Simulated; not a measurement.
# Pb2Mg2O2C2, PBE: a self-consistent calculation at fixed positions

Program: an electronic-structure code (development build), plane waves with its own PAW datasets. The cell is a known structure type with other elements put in, at an estimated volume. It was generated, and needn't be a real material.

## Input

Lengths are in Å, energies in eV and positions fractional. Keys for the starting density, mixing and convergence are left out.

```yaml
crystal:
  lattice:
    - [1.764161, 3.05561, 0.0]
    - [-1.764161, 3.05561, 0.0]
    - [0.0, -2.037073, 10.865259]
  atoms:
    - { symbol: Pb, position: [0.0, 0.0, 0.0] }
    - { symbol: Pb, position: [0.5, 0.5, 0.5] }
    - { symbol: Mg, position: [0.73919, 0.73919, 0.21757] }
    - { symbol: Mg, position: [0.26081, 0.26081, 0.78243] }
    - { symbol: O, position: [0.19972, 0.19972, 0.59916] }
    - { symbol: O, position: [0.80028, 0.80028, 0.40084] }
    - { symbol: C, position: [0.61816, 0.61816, 0.85448] }
    - { symbol: C, position: [0.38184, 0.38184, 0.14552] }
kpoints:
  mp_grid: { grid: [6, 6, 2], shift: [0.0, 0.0, 0.0] }
magnetization:
  spin_polarized: false
scf:
  occupations: { method: fermi_dirac }
  lower_state_search: "off"
hamiltonian:
  pseudopotentials: { kind: paw }
  xc: pbe
basis:
  ecutwfc: 420
```

## Result

- Free energy: -29291.1497 eV per cell, -3661.3937 eV per atom (its zero depends on the PAW datasets)
- Energy extrapolated to zero smearing: -29291.0830 eV per cell
- Valence electrons: 68
- k-points at the start of the run: 26
- Spin: not polarised

Electrons near each atom are the smooth valence density's integral over a sphere (radii in Å: Pb 1.40, Mg 1.40, O 0.95, C 1.06). The spheres may overlap, only waves up to 11 Å⁻¹ are summed, and the values aren't ionic charges.

| Atom | Electrons |
|---|---|
| Pb 1 | 12.04 |
| Pb 2 | 12.01 |
| Mg 3 | 9.49 |
| Mg 4 | 9.49 |
| O 5 | 5.64 |
| O 6 | 5.64 |
| C 7 | 3.57 |
| C 8 | 3.57 |

Long-wave Fourier components of the smooth valence density, as its integral over the cell times exp(-iG·r), in electrons:

| h k l | d, Å | Re | Im |
|---|---|---|---|
| 0 0 1 | 10.865 | -0.89 | 0.00 |
| 0 0 2 | 5.433 | 8.09 | 0.00 |
| 0 0 3 | 3.622 | -11.3 | 0.00 |
| 0 1 0 | 3.042 | -1.80 | 0.00 |
| 1 0 0 | 3.042 | -1.80 | 0.00 |
| 1 1 -1 | 3.042 | -1.80 | 0.00 |
| 0 1 -1 | 3.003 | -6.00 | 0.00 |
| 1 0 -1 | 3.003 | -6.00 | 0.00 |
| 1 1 0 | 3.003 | -6.00 | 0.00 |
| 0 1 1 | 2.861 | 25.8 | 0.00 |
| 1 0 1 | 2.861 | 25.8 | 0.00 |
| 1 1 -2 | 2.861 | 25.8 | 0.00 |
| 0 1 -2 | 2.767 | 7.70 | 0.00 |
| 1 0 -2 | 2.767 | 7.70 | 0.00 |

This state isn't known to be the ground state.
